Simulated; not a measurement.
# Ru6Li2Eu2, r2SCAN: a self-consistent calculation at fixed positions

Program: an electronic-structure code (development build), plane waves with its own PAW datasets. The cell is a known structure type with other elements put in, at an estimated volume. It was generated, and needn't be a real material.

## Input

Lengths are in Å, energies in eV and positions fractional. Keys for the starting density, mixing and convergence are left out.

```yaml
crystal:
  lattice:
    - [8.39430559, 0.0, 0.0]
    - [0.0, 4.19715279, 0.0]
    - [0.0, 0.0, 4.19715279]
  atoms:
    - { symbol: Ru, position: [0.25, 0.0, 0.0] }
    - { symbol: Ru, position: [0.75, 0.0, 0.0] }
    - { symbol: Ru, position: [0.0, 0.5, 0.0] }
    - { symbol: Ru, position: [0.5, 0.5, 0.0] }
    - { symbol: Ru, position: [0.0, 0.0, 0.5] }
    - { symbol: Ru, position: [0.5, 0.0, 0.5] }
    - { symbol: Li, position: [0.0, 0.0, 0.0] }
    - { symbol: Li, position: [0.5, 0.0, 0.0] }
    - { symbol: Eu, position: [0.25, 0.5, 0.5] }
    - { symbol: Eu, position: [0.75, 0.5, 0.5] }
kpoints:
  mp_grid: { grid: [2, 4, 4], shift: [0.0, 0.5, 0.5] }
magnetization:
  spin_polarized: true
scf:
  occupations: { method: fermi_dirac }
hamiltonian:
  pseudopotentials: { kind: paw }
  xc: r2scan
basis:
  ecutwfc: 500
```

## Result

- Free energy: -53306.5901 eV per cell, -5330.6590 eV per atom (its zero depends on the PAW datasets)
- Energy extrapolated to zero smearing: -53306.4170 eV per cell
- Valence electrons: 136
- k-points at the start of the run: 6
- Spin: collinear
- Total spin moment of the cell: about 9.5 μB

Electrons near each atom are the smooth valence density's integral over a sphere (radii in Å: Ru 1.40, Li 1.40, Eu 1.40). The spheres may overlap, only waves up to 11 Å⁻¹ are summed, and the values aren't ionic charges. The spin moments are the program's own, from other spheres that don't overlap.

| Atom | Electrons | Spin moment, μB |
|---|---|---|
| Ru 1 | 15.19 | -0.57 |
| Ru 2 | 15.19 | -0.57 |
| Ru 3 | 15.19 | -0.50 |
| Ru 4 | 15.19 | -0.50 |
| Ru 5 | 15.19 | -0.50 |
| Ru 6 | 15.19 | -0.50 |
| Li 7 | 6.23 | 0.00 |
| Li 8 | 6.23 | 0.00 |
| Eu 9 | 15.00 | 6.41 |
| Eu 10 | 15.00 | 6.41 |

Long-wave Fourier components of the smooth valence density, as its integral over the cell times exp(-iG·r), in electrons:

| h k l | d, Å | Re | Im |
|---|---|---|---|
| 2 0 0 | 4.197 | 4.47 | 0.00 |
| 0 0 1 | 4.197 | 4.47 | 0.00 |
| 0 1 0 | 4.197 | 4.47 | 0.00 |
| 2 0 1 | 2.968 | 3.84 | 0.00 |
| 2 0 -1 | 2.968 | 3.84 | 0.00 |
| 2 1 0 | 2.968 | 3.84 | 0.00 |
| 2 -1 0 | 2.968 | 3.84 | 0.00 |
| 0 1 1 | 2.968 | 3.83 | 0.00 |
| 0 1 -1 | 2.968 | 3.83 | 0.00 |
| 2 1 1 | 2.423 | -57.9 | 0.00 |
| 2 1 -1 | 2.423 | -57.9 | 0.00 |
| 2 -1 1 | 2.423 | -57.9 | 0.00 |
| 2 -1 -1 | 2.423 | -57.9 | 0.00 |
| 4 0 0 | 2.099 | 53.1 | 0.00 |

This state isn't known to be the ground state.
